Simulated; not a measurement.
# O6RuBa2Er, a composed functional: a self-consistent calculation at fixed positions

Program: an electronic-structure code (development build), plane waves with its own PAW datasets. The cell is a known structure type with other elements put in, then strained and with its atoms displaced. It was generated, and needn't be a real material.

## Input

Lengths are in Å, energies in eV and positions fractional. Keys for the starting density, mixing and convergence are left out.

```yaml
crystal:
  lattice:
    - [0.027764, 4.277026, 4.302282]
    - [4.267815, 0.02183, 4.308216]
    - [4.273567, 4.288712, 0.016078]
  atoms:
    - { symbol: O, position: [0.764137, 0.242765, 0.217625] }
    - { symbol: O, position: [0.245826, 0.751268, 0.22773] }
    - { symbol: O, position: [0.246335, 0.757293, 0.742026] }
    - { symbol: O, position: [0.767138, 0.249068, 0.734964] }
    - { symbol: O, position: [0.231455, 0.22661, 0.775628] }
    - { symbol: O, position: [0.781991, 0.770937, 0.198504] }
    - { symbol: Ru, position: [0.995684, 0.012246, 0.997165] }
    - { symbol: Ba, position: [0.237918, 0.269352, 0.230972] }
    - { symbol: Ba, position: [0.728902, 0.777631, 0.742439] }
    - { symbol: Er, position: [0.492752, 0.484983, 0.530892] }
kpoints:
  mp_grid: { grid: [4, 4, 4], shift: [0.0, 0.5, 0.5] }
magnetization:
  spin_polarized: false
scf:
  occupations: { method: cold, width: 0.184 }
hamiltonian:
  pseudopotentials: { kind: paw }
  xc: { exchange: r2scan, correlation: pbe }
basis:
  ecutwfc: 500
```

## Result

- Free energy: -33333.1961 eV per cell, -3333.3196 eV per atom (its zero depends on the PAW datasets)
- Energy extrapolated to zero smearing: -33333.1858 eV per cell
- Valence electrons: 94
- k-points at the start of the run: 32
- Spin: not polarised

Electrons near each atom are the smooth valence density's integral over a sphere (radii in Å: O 0.95, Ru 1.40, Ba 1.40, Er 1.40). The spheres may overlap, only waves up to 11 Å⁻¹ are summed, and the values aren't ionic charges.

| Atom | Electrons |
|---|---|
| O 1 | 5.68 |
| O 2 | 5.63 |
| O 3 | 5.69 |
| O 4 | 5.71 |
| O 5 | 5.71 |
| O 6 | 5.65 |
| Ru 7 | 15.47 |
| Ba 8 | 7.32 |
| Ba 9 | 7.32 |
| Er 10 | 20.23 |

Long-wave Fourier components of the smooth valence density, as its integral over the cell times exp(-iG·r), in electrons:

| h k l | d, Å | Re | Im |
|---|---|---|---|
| 1 1 1 | 4.962 | -3.64 | 0.77 |
| 0 0 1 | 4.937 | -0.95 | 4.14 |
| 0 1 0 | 4.928 | -3.00 | -2.65 |
| 1 0 0 | 4.919 | -2.72 | -0.69 |
| 1 1 0 | 4.297 | 29.2 | 1.87 |
| 1 0 1 | 4.272 | 28.7 | -3.53 |
| 0 1 1 | 4.257 | 28.7 | -0.86 |
| 2 1 1 | 3.033 | 22.0 | 1.03 |
| 1 2 1 | 3.032 | 22.0 | -1.85 |
| 1 1 2 | 3.027 | 21.5 | -5.47 |
| 0 1 -1 | 3.026 | 21.6 | 2.23 |
| 1 0 -1 | 3.016 | 22.1 | 4.74 |
| 1 -1 0 | 3.003 | 21.3 | 2.18 |
| 2 2 1 | 2.595 | -5.92 | -1.72 |

This state isn't known to be the ground state.
